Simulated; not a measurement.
# HgPd2I4, r2SCAN: a self-consistent calculation at fixed positions

Program: an electronic-structure code (development build), plane waves with its own PAW datasets. The cell is a known structure type with other elements put in, at an estimated volume. It was generated, and needn't be a real material.

## Input

Lengths are in Å, energies in eV and positions fractional. Keys for the starting density, mixing and convergence are left out.

```yaml
crystal:
  lattice:
    - [6.19221928, 0.0, 0.0]
    - [0.0, 6.19221928, 0.0]
    - [0.0, 0.0, 6.24823448]
  atoms:
    - { symbol: Hg, position: [0.0, 0.0, 0.0] }
    - { symbol: Pd, position: [0.0, 0.5, 0.5] }
    - { symbol: Pd, position: [0.5, 0.0, 0.5] }
    - { symbol: I, position: [0.255, 0.255, 0.275] }
    - { symbol: I, position: [0.255, 0.745, 0.725] }
    - { symbol: I, position: [0.745, 0.745, 0.275] }
    - { symbol: I, position: [0.745, 0.255, 0.725] }
kpoints:
  mp_grid: { grid: [3, 3, 3], shift: [0.5, 0.5, 0.5] }
magnetization:
  spin_polarized: false
scf:
  occupations: { method: gaussian, width: 0.0111 }
  lower_state_search: "off"
hamiltonian:
  pseudopotentials: { kind: paw }
  xc: r2scan
basis:
  ecutwfc: 500
```

## Result

- Free energy: -57911.6871 eV per cell, -8273.0982 eV per atom (its zero depends on the PAW datasets)
- Energy extrapolated to zero smearing: -57911.6867 eV per cell
- Valence electrons: 124
- k-points at the start of the run: 6
- Spin: not polarised

Electrons near each atom are the smooth valence density's integral over a sphere (radii in Å: Hg 1.40, Pd 1.40, I 1.40). The spheres may overlap, only waves up to 11 Å⁻¹ are summed, and the values aren't ionic charges.

| Atom | Electrons |
|---|---|
| Hg 1 | 18.58 |
| Pd 2 | 17.39 |
| Pd 3 | 17.39 |
| I 4 | 15.13 |
| I 5 | 15.13 |
| I 6 | 15.13 |
| I 7 | 15.13 |

Long-wave Fourier components of the smooth valence density, as its integral over the cell times exp(-iG·r), in electrons:

| h k l | d, Å | Re | Im |
|---|---|---|---|
| 0 0 1 | 6.248 | -23.8 | 0.00 |
| 0 1 0 | 6.192 | 15.8 | 0.00 |
| 1 0 0 | 6.192 | 15.8 | 0.00 |
| 0 1 1 | 4.398 | 15.9 | 0.00 |
| 0 1 -1 | 4.398 | 15.9 | 0.00 |
| 1 0 1 | 4.398 | 15.9 | 0.00 |
| 1 0 -1 | 4.398 | 15.9 | 0.00 |
| 1 1 0 | 4.379 | -13.2 | 0.00 |
| 1 -1 0 | 4.379 | -13.2 | 0.00 |
| 1 1 1 | 3.586 | 40.5 | 45.5 |
| 1 1 -1 | 3.586 | 40.5 | -45.5 |
| 1 -1 1 | 3.586 | 40.5 | -45.5 |
| 1 -1 -1 | 3.586 | 40.5 | 45.5 |
| 0 0 2 | 3.124 | -2.67 | 0.00 |

This state isn't known to be the ground state.
